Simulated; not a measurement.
# Tl2Se4Al2, PBE: a self-consistent calculation at fixed positions

Program: an electronic-structure code (development build), plane waves with its own PAW datasets. The cell is strained, with displaced atoms. It was generated, and needn't be a real material.

## Input

Lengths are in Å, energies in eV and positions fractional. Keys for the starting density, mixing and convergence are left out.

```yaml
crystal:
  lattice:
    - [-0.085776, -0.02766, 6.445363]
    - [4.222851, -4.040733, 3.185326]
    - [4.247468, 3.979573, -3.295594]
  atoms:
    - { symbol: Tl, position: [0.251472, 0.999257, 0.003196] }
    - { symbol: Tl, position: [0.753204, 0.994657, 0.002154] }
    - { symbol: Se, position: [0.668543, 0.499233, 0.832557] }
    - { symbol: Se, position: [0.16902, 0.171225, 0.496117] }
    - { symbol: Se, position: [0.331856, 0.498128, 0.165008] }
    - { symbol: Se, position: [0.832736, 0.82807, 0.505766] }
    - { symbol: Al, position: [0.757896, 0.487687, 0.507441] }
    - { symbol: Al, position: [0.258793, 0.49895, 0.502428] }
kpoints:
  mp_grid: { grid: [4, 3, 3], shift: [0.0, 0.5, 0.0] }
magnetization:
  spin_polarized: false
scf:
  occupations: { method: fermi_dirac }
  lower_state_search: "off"
hamiltonian:
  pseudopotentials: { kind: paw }
  xc: pbe
basis:
  ecutwfc: 420
```

## Result

- Free energy: -45845.3263 eV per cell, -5730.6658 eV per atom (its zero depends on the PAW datasets)
- Energy extrapolated to zero smearing: -45845.3254 eV per cell
- Valence electrons: 96
- k-points at the start of the run: 19
- Spin: not polarised

Electrons near each atom are the smooth valence density's integral over a sphere (radii in Å: Tl 1.40, Se 1.40, Al 1.40). The spheres may overlap, only waves up to 11 Å⁻¹ are summed, and the values aren't ionic charges.

| Atom | Electrons |
|---|---|
| Tl 1 | 11.13 |
| Tl 2 | 11.13 |
| Se 3 | 15.03 |
| Se 4 | 15.01 |
| Se 5 | 15.00 |
| Se 6 | 14.98 |
| Al 7 | 2.03 |
| Al 8 | 2.04 |

Long-wave Fourier components of the smooth valence density, as its integral over the cell times exp(-iG·r), in electrons:

| h k l | d, Å | Re | Im |
|---|---|---|---|
| 0 1 0 | 5.856 | 2.58 | 0.06 |
| 0 0 1 | 5.769 | 3.40 | 0.03 |
| 1 0 -1 | 5.194 | 1.38 | -0.14 |
| 1 1 0 | 5.064 | -1.35 | 0.15 |
| 1 1 -1 | 5.038 | 1.11 | 0.04 |
| 1 0 0 | 4.994 | 0.12 | -0.06 |
| 0 1 1 | 4.234 | -5.41 | -0.10 |
| 0 1 -1 | 3.996 | -4.20 | 0.66 |
| 1 -1 -1 | 3.278 | -34.4 | 0.22 |
| 1 0 -2 | 3.259 | 33.2 | -0.33 |
| 1 2 0 | 3.224 | -34.3 | -0.14 |
| 2 1 -1 | 3.222 | 29.7 | -0.17 |
| 1 1 1 | 3.183 | 34.0 | 0.25 |
| 1 -1 0 | 3.170 | 34.0 | -0.29 |

This state isn't known to be the ground state.
